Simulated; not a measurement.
# OsTi, r2SCAN: a self-consistent calculation at fixed positions

Program: an electronic-structure code (development build), plane waves with its own PAW datasets. The cell matches entry 1537945 of the Crystallography Open Database, at 1.025 times its volume per atom.

## Input

Lengths are in Å, energies in eV and positions fractional. Keys for the starting density, mixing and convergence are left out.

```yaml
crystal:
  lattice:
    - [3.105473, 0.0, 0.0]
    - [0.0, 3.105473, 0.0]
    - [0.0, 0.0, 3.105473]
  atoms:
    - { symbol: Os, position: [0.0, 0.0, 0.0] }
    - { symbol: Ti, position: [0.5, 0.5, 0.5] }
kpoints:
  mp_grid: { grid: [6, 6, 6], shift: [0.0, 0.0, 0.0] }
magnetization:
  spin_polarized: false
scf:
  occupations: { method: fermi_dirac }
  lower_state_search: "off"
hamiltonian:
  pseudopotentials: { kind: paw }
  xc: r2scan
basis:
  ecutwfc: 500
```

## Result

- Free energy: -13903.6122 eV per cell, -6951.8061 eV per atom (its zero depends on the PAW datasets)
- Energy extrapolated to zero smearing: -13903.6070 eV per cell
- Valence electrons: 28
- k-points at the start of the run: 20
- Spin: not polarised

Electrons near each atom are the smooth valence density's integral over a sphere (radii in Å: Os 1.40, Ti 1.40). The spheres may overlap, only waves up to 11 Å⁻¹ are summed, and the values aren't ionic charges.

| Atom | Electrons |
|---|---|
| Os 1 | 14.97 |
| Ti 2 | 11.23 |

Long-wave Fourier components of the smooth valence density, as its integral over the cell times exp(-iG·r), in electrons:

| h k l | d, Å | Re | Im |
|---|---|---|---|
| 0 0 1 | 3.106 | 1.95 | 0.00 |
| 0 1 0 | 3.106 | 1.95 | 0.00 |
| 1 0 0 | 3.106 | 1.95 | 0.00 |
| 0 1 1 | 2.196 | 11.3 | 0.00 |
| 0 1 -1 | 2.196 | 11.3 | 0.00 |
| 1 0 1 | 2.196 | 11.3 | 0.00 |
| 1 0 -1 | 2.196 | 11.3 | 0.00 |
| 1 1 0 | 2.196 | 11.3 | 0.00 |
| 1 -1 0 | 2.196 | 11.3 | 0.00 |
| 1 1 1 | 1.793 | -0.04 | 0.00 |
| 1 1 -1 | 1.793 | -0.04 | 0.00 |
| 1 -1 1 | 1.793 | -0.04 | 0.00 |
| 1 -1 -1 | 1.793 | -0.04 | 0.00 |
| 0 0 2 | 1.553 | 5.95 | 0.00 |

This state isn't known to be the ground state.
